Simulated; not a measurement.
# Mn2F6Tl2, PBE +U: a self-consistent calculation at fixed positions

Program: an electronic-structure code (development build), plane waves with its own PAW datasets. The cell is a known structure type with other elements put in, at an estimated volume. It was generated, and needn't be a real material.

## Input

Lengths are in Å, energies in eV and positions fractional. Keys for the starting density, mixing and convergence are left out.

```yaml
crystal:
  lattice:
    - [0.0, 4.35196282, 4.35196282]
    - [4.35196282, 0.0, 4.35196282]
    - [4.35196282, 4.35196282, 0.0]
  atoms:
    - { symbol: Mn, position: [0.0, 0.0, 0.0], spin: 5.0 }
    - { symbol: Mn, position: [0.5, 0.5, 0.5], spin: -5.0 }
    - { symbol: F, position: [0.75, 0.25, 0.25] }
    - { symbol: F, position: [0.25, 0.75, 0.75] }
    - { symbol: F, position: [0.25, 0.75, 0.25] }
    - { symbol: F, position: [0.75, 0.25, 0.75] }
    - { symbol: F, position: [0.25, 0.25, 0.75] }
    - { symbol: F, position: [0.75, 0.75, 0.25] }
    - { symbol: Tl, position: [0.25, 0.25, 0.25] }
    - { symbol: Tl, position: [0.75, 0.75, 0.75] }
kpoints:
  mp_grid: { grid: [4, 4, 4], shift: [0.0, 0.0, 0.0] }
magnetization:
  spin_polarized: true
scf:
  occupations: { method: gaussian, width: 0.0323 }
hamiltonian:
  pseudopotentials: { kind: paw }
  xc: pbe
  hubbard:
    projectors: all-electron-ortho-atomic
    sites: [{ species: Mn, l: d, u_eff: 3.31 }]
basis:
  ecutwfc: 420
```

## Result

- Free energy: -35540.0586 eV per cell, -3554.0059 eV per atom (its zero depends on the PAW datasets)
- Energy extrapolated to zero smearing: -35540.0586 eV per cell
- Valence electrons: 98
- k-points at the start of the run: 8
- Spin: collinear
- Total spin moment of the cell: about 0.0 μB

Electrons near each atom are the smooth valence density's integral over a sphere (radii in Å: Mn 1.40, F 0.96, Tl 1.40). The spheres may overlap, only waves up to 11 Å⁻¹ are summed, and the values aren't ionic charges. The spin moments are the program's own, from other spheres that don't overlap.

| Atom | Electrons | Spin moment, μB |
|---|---|---|
| Mn 1 | 13.90 | 4.28 |
| Mn 2 | 13.90 | -4.28 |
| F 3 | 6.69 | 0.00 |
| F 4 | 6.69 | 0.00 |
| F 5 | 6.69 | 0.00 |
| F 6 | 6.69 | 0.00 |
| F 7 | 6.69 | 0.00 |
| F 8 | 6.69 | 0.00 |
| Tl 9 | 11.09 | 0.00 |
| Tl 10 | 11.09 | 0.00 |

Long-wave Fourier components of the smooth valence density, as its integral over the cell times exp(-iG·r), in electrons:

| h k l | d, Å | Re | Im |
|---|---|---|---|
| 0 1 1 | 4.352 | 18.3 | 0.00 |
| 1 0 1 | 4.352 | 18.3 | 0.00 |
| 1 1 0 | 4.352 | 18.3 | 0.00 |
| 0 1 -1 | 3.077 | 23.9 | 0.00 |
| 1 0 -1 | 3.077 | 23.9 | 0.00 |
| 1 2 1 | 3.077 | 23.9 | 0.00 |
| 1 -1 0 | 3.077 | 23.9 | 0.00 |
| 2 1 1 | 3.077 | 23.9 | 0.00 |
| 1 1 2 | 3.077 | 23.9 | 0.00 |
| 0 2 0 | 2.513 | -22.3 | 0.00 |
| 2 0 0 | 2.513 | -22.3 | 0.00 |
| 2 2 2 | 2.513 | -22.3 | 0.00 |
| 0 0 2 | 2.513 | -22.3 | 0.00 |
| 0 2 2 | 2.176 | 51.6 | 0.00 |

This state isn't known to be the ground state.
